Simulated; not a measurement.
# V2O2, r2SCAN +U: a self-consistent calculation at fixed positions

Program: an electronic-structure code (development build), plane waves with its own PAW datasets. The cell is a known structure type with other elements put in, at an estimated volume. It was generated, and needn't be a real material.

## Input

Lengths are in Å, energies in eV and positions fractional. Keys for the starting density, mixing and convergence are left out.

```yaml
crystal:
  lattice:
    - [2.063612, 2.063612, 4.127224]
    - [4.127224, 2.063612, 2.063612]
    - [2.063612, 4.127224, 2.063612]
  atoms:
    - { symbol: V, position: [0.0, 0.0, 0.0], spin: 2.0 }
    - { symbol: V, position: [0.5, 0.5, 0.5], spin: 2.0 }
    - { symbol: O, position: [0.25, 0.25, 0.25] }
    - { symbol: O, position: [0.75, 0.75, 0.75] }
kpoints:
  mp_grid: { grid: [7, 7, 7], shift: [0.0, 0.0, 0.0] }
magnetization:
  spin_polarized: true
scf:
  occupations: { method: fermi_dirac, width: 0.055 }
hamiltonian:
  pseudopotentials: { kind: paw }
  xc: r2scan
  hubbard:
    projectors: all-electron-ortho-atomic
    sites: [{ species: V, l: d, u_eff: 5.4 }, { species: O, l: p, u_eff: 5.67 }]
basis:
  ecutwfc: 500
```

## Result

- Free energy: -6966.7033 eV per cell, -1741.6758 eV per atom (its zero depends on the PAW datasets)
- Energy extrapolated to zero smearing: -6966.7033 eV per cell
- Valence electrons: 38
- k-points at the start of the run: 172 (the crystal's symmetry wasn't imposed)
- Spin: collinear
- Total spin moment of the cell: about 0.0 μB

Electrons near each atom are the smooth valence density's integral over a sphere (radii in Å: V 1.40, O 0.95). The spheres may overlap, only waves up to 11 Å⁻¹ are summed, and the values aren't ionic charges. The spin moments are the program's own, from other spheres that don't overlap.

| Atom | Electrons | Spin moment, μB |
|---|---|---|
| V 1 | 12.82 | 2.23 |
| V 2 | 12.82 | -2.23 |
| O 3 | 6.04 | 0.00 |
| O 4 | 6.04 | 0.00 |

Long-wave Fourier components of the smooth valence density, as its integral over the cell times exp(-iG·r), in electrons:

| h k l | d, Å | Re | Im |
|---|---|---|---|
| 2 2 2 | 2.383 | 6.33 | 0.00 |
| 1 0 1 | 2.383 | 6.32 | 0.00 |
| 1 1 0 | 2.383 | 6.32 | 0.00 |
| 0 1 1 | 2.383 | 6.32 | 0.00 |
| 1 1 2 | 2.064 | 18.6 | 0.00 |
| 1 2 1 | 2.064 | 18.6 | 0.00 |
| 2 1 1 | 2.064 | 18.6 | 0.00 |
| 0 1 -1 | 1.459 | 10.7 | 0.00 |
| 1 0 -1 | 1.459 | 10.7 | 0.00 |
| 2 3 3 | 1.459 | 10.7 | 0.00 |
| 3 2 3 | 1.459 | 10.7 | 0.00 |
| 1 -1 0 | 1.459 | 10.7 | 0.00 |
| 3 3 2 | 1.459 | 10.7 | 0.00 |
| 1 2 3 | 1.244 | 2.73 | 0.00 |

This state isn't known to be the ground state.
